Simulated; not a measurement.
# IrC3O3, r2SCAN: a self-consistent calculation at fixed positions

Program: an electronic-structure code (development build), plane waves with its own PAW datasets. The system is an isolated atom, molecule or cluster in a periodic box.

## Input

Lengths are in Å, energies in eV and positions fractional. Keys for the starting density, mixing and convergence are left out.

```yaml
crystal:
  lattice:
    - [14.290506, 0.0, 0.0]
    - [0.0, 16.348727, 0.0]
    - [0.0, 0.0, 15.866477]
  atoms:
    - { symbol: Ir, position: [0.503475462, 0.496390131, 0.470449455], spin: 1 }
    - { symbol: C, position: [0.49569191, 0.605168307, 0.384023726] }
    - { symbol: O, position: [0.498073774, 0.667373315, 0.34273663] }
    - { symbol: C, position: [0.417164819, 0.388061588, 0.434438016] }
    - { symbol: O, position: [0.380533958, 0.332626685, 0.40987984] }
    - { symbol: C, position: [0.578238211, 0.500677467, 0.592694342] }
    - { symbol: O, position: [0.619466042, 0.501480847, 0.65726337] }
kpoints:
  mp_grid: { grid: [1, 1, 1], shift: [0.0, 0.0, 0.0] }
magnetization:
  spin_polarized: true
scf:
  occupations: { method: fermi_dirac }
hamiltonian:
  pseudopotentials: { kind: paw }
  xc: r2scan
basis:
  ecutwfc: 500
```

## Result

- Free energy: -14400.9688 eV per cell, -2057.2813 eV per atom (its zero depends on the PAW datasets)
- Energy extrapolated to zero smearing: -14400.9586 eV per cell
- Valence electrons: 47
- k-points at the start of the run: 1
- Spin: collinear
- Total spin moment of the cell: about 1.0 μB

Electrons near each atom are the smooth valence density's integral over a sphere (radii in Å: Ir 1.40, C 1.06, O 0.95). The spheres may overlap, only waves up to 11 Å⁻¹ are summed, and the values aren't ionic charges. The spin moments are the program's own, from other spheres that don't overlap.

| Atom | Electrons | Spin moment, μB |
|---|---|---|
| Ir 1 | 15.60 | 0.68 |
| C 2 | 4.38 | -0.01 |
| O 3 | 5.87 | -0.01 |
| C 4 | 4.89 | 0.00 |
| O 5 | 6.05 | 0.00 |
| C 6 | 4.54 | -0.01 |
| O 7 | 5.92 | -0.01 |

Long-wave Fourier components of the smooth valence density, as its integral over the cell times exp(-iG·r), in electrons:

| h k l | d, Å | Re | Im |
|---|---|---|---|
| 0 1 0 | 16.349 | -38.4 | -0.39 |
| 0 0 1 | 15.867 | -37.6 | -8.26 |
| 1 0 0 | 14.290 | -41.8 | 0.13 |
| 0 1 1 | 11.386 | 33.3 | 5.43 |
| 0 1 -1 | 11.386 | 29.3 | -0.82 |
| 1 1 0 | 10.759 | 29.7 | -3.94 |
| 1 -1 0 | 10.759 | 38.9 | -1.35 |
| 1 0 1 | 10.618 | 26.4 | 9.74 |
| 1 0 -1 | 10.618 | 41.0 | -7.45 |
| 1 1 1 | 8.905 | -21.4 | -1.70 |
| 1 1 -1 | 8.905 | -27.5 | 1.96 |
| 1 -1 1 | 8.905 | -23.5 | -4.39 |
| 1 -1 -1 | 8.905 | -41.1 | 8.05 |
| 0 2 0 | 8.174 | 20.6 | 0.60 |

This state isn't known to be the ground state.
